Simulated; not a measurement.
# Th2Co2, a composed functional: a self-consistent calculation at fixed positions

Program: an electronic-structure code (development build), plane waves with its own PAW datasets. The cell matches entry 2310287 of the Crystallography Open Database, at 0.980 times its volume per atom.

## Input

Lengths are in Å, energies in eV and positions fractional. Keys for the starting density, mixing and convergence are left out.

```yaml
crystal:
  lattice:
    - [3.71512, 0.0, 0.0]
    - [1.85756, -5.403811, 0.0]
    - [0.0, 0.0, -4.132326]
  atoms:
    - { symbol: Th, position: [0.136, 0.728, 0.75] }
    - { symbol: Th, position: [0.864, 0.272, 0.25] }
    - { symbol: Co, position: [0.416, 0.168, 0.75], spin: 3.0 }
    - { symbol: Co, position: [0.584, 0.832, 0.25], spin: -3.0 }
kpoints:
  mp_grid: { grid: [5, 4, 4], shift: [0, 0, 0] }
magnetization:
  spin_polarized: true
scf:
  occupations: { method: gaussian, width: 0.056 }
hamiltonian:
  pseudopotentials: { kind: paw }
  xc: { exchange: pbesol, correlation: pbesol, exx: { coeff: 0.419 } }
basis:
  ecutwfc: 420
```

## Result

- Free energy: -36484.3517 eV per cell, -9121.0879 eV per atom (its zero depends on the PAW datasets)
- Energy extrapolated to zero smearing: -36484.3517 eV per cell
- Valence electrons: 58
- k-points at the start of the run: 33
- Spin: collinear
- Total spin moment of the cell: about 0.0 μB

Electrons near each atom are the smooth valence density's integral over a sphere (radii in Å: Th 1.40, Co 1.39). The spheres may overlap, only waves up to 11 Å⁻¹ are summed, and the values aren't ionic charges. The spin moments are the program's own, from other spheres that don't overlap.

| Atom | Electrons | Spin moment, μB |
|---|---|---|
| Th 1 | 8.59 | 0.07 |
| Th 2 | 8.59 | -0.07 |
| Co 3 | 16.80 | 1.76 |
| Co 4 | 16.80 | -1.76 |

Long-wave Fourier components of the smooth valence density, as its integral over the cell times exp(-iG·r), in electrons:

| h k l | d, Å | Re | Im |
|---|---|---|---|
| 0 1 0 | 5.404 | 12.9 | 0.00 |
| 1 0 0 | 3.513 | -16.9 | 0.00 |
| 1 1 0 | 3.513 | -16.9 | 0.00 |
| 0 1 1 | 3.283 | 14.1 | 0.00 |
| 0 1 -1 | 3.283 | -14.1 | 0.00 |
| 0 2 0 | 2.702 | -17.9 | 0.00 |
| 1 0 1 | 2.677 | 16.2 | 0.00 |
| 1 0 -1 | 2.677 | -16.2 | 0.00 |
| 1 1 1 | 2.677 | -16.2 | 0.00 |
| 1 1 -1 | 2.677 | 16.2 | 0.00 |
| 1 2 0 | 2.586 | -4.04 | 0.00 |
| 1 -1 0 | 2.586 | -4.03 | 0.00 |
| 0 2 1 | 2.261 | 19.0 | 0.00 |
| 0 2 -1 | 2.261 | -19.0 | 0.00 |

This state isn't known to be the ground state.
